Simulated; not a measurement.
# Li3BrO, PBEsol: a self-consistent calculation at fixed positions

Program: an electronic-structure code (development build), plane waves with its own PAW datasets. The cell is strained, with displaced atoms. It was generated, and needn't be a real material.

## Input

Lengths are in Å, energies in eV and positions fractional. Keys for the starting density, mixing and convergence are left out.

```yaml
crystal:
  lattice:
    - [3.960496, -0.050477, -0.022353]
    - [-0.050477, 3.948065, 0.026922]
    - [-0.022353, 0.026922, 3.879823]
  atoms:
    - { symbol: Li, position: [0.490645, 0.010683, 0.001649] }
    - { symbol: Li, position: [0.935364, 0.472193, 0.995967] }
    - { symbol: Li, position: [0.984006, 0.988679, 0.488752] }
    - { symbol: Br, position: [0.518255, 0.511941, 0.497797] }
    - { symbol: O, position: [0.000849, 0.969365, 0.027027] }
kpoints:
  mp_grid: { grid: [5, 5, 5], shift: [0.5, 0.5, 0.5] }
magnetization:
  spin_polarized: false
scf:
  occupations: { method: fermi_dirac }
  lower_state_search: "off"
hamiltonian:
  pseudopotentials: { kind: paw }
  xc: pbesol
basis:
  ecutwfc: 420
```

## Result

- Free energy: -3912.1503 eV per cell, -782.4301 eV per atom (its zero depends on the PAW datasets)
- Energy extrapolated to zero smearing: -3912.1503 eV per cell
- Valence electrons: 22
- k-points at the start of the run: 63
- Spin: not polarised

Electrons near each atom are the smooth valence density's integral over a sphere (radii in Å: Li 1.40, Br 1.40, O 0.95). The spheres may overlap, only waves up to 11 Å⁻¹ are summed, and the values aren't ionic charges.

| Atom | Electrons |
|---|---|
| Li 1 | 3.21 |
| Li 2 | 3.26 |
| Li 3 | 3.49 |
| Br 4 | 6.18 |
| O 5 | 5.67 |

Long-wave Fourier components of the smooth valence density, as its integral over the cell times exp(-iG·r), in electrons:

| h k l | d, Å | Re | Im |
|---|---|---|---|
| 1 0 0 | 3.959 | 3.11 | 1.41 |
| 0 1 0 | 3.947 | 3.19 | 0.98 |
| 0 0 1 | 3.879 | 3.21 | -1.08 |
| 1 -1 0 | 2.831 | 5.20 | -1.58 |
| 1 0 -1 | 2.787 | 4.88 | 0.89 |
| 0 1 1 | 2.786 | 5.12 | -0.82 |
| 1 1 0 | 2.760 | 5.16 | -0.32 |
| 1 0 1 | 2.756 | 4.77 | -0.66 |
| 0 1 -1 | 2.748 | 4.69 | 0.96 |
| 1 -1 -1 | 2.307 | -2.67 | -0.50 |
| 1 -1 1 | 2.268 | -2.83 | -1.99 |
| 1 1 1 | 2.251 | -2.28 | -0.98 |
| 1 1 -1 | 2.247 | -2.57 | 0.48 |
| 2 0 0 | 1.980 | 7.55 | 1.37 |

This state isn't known to be the ground state.
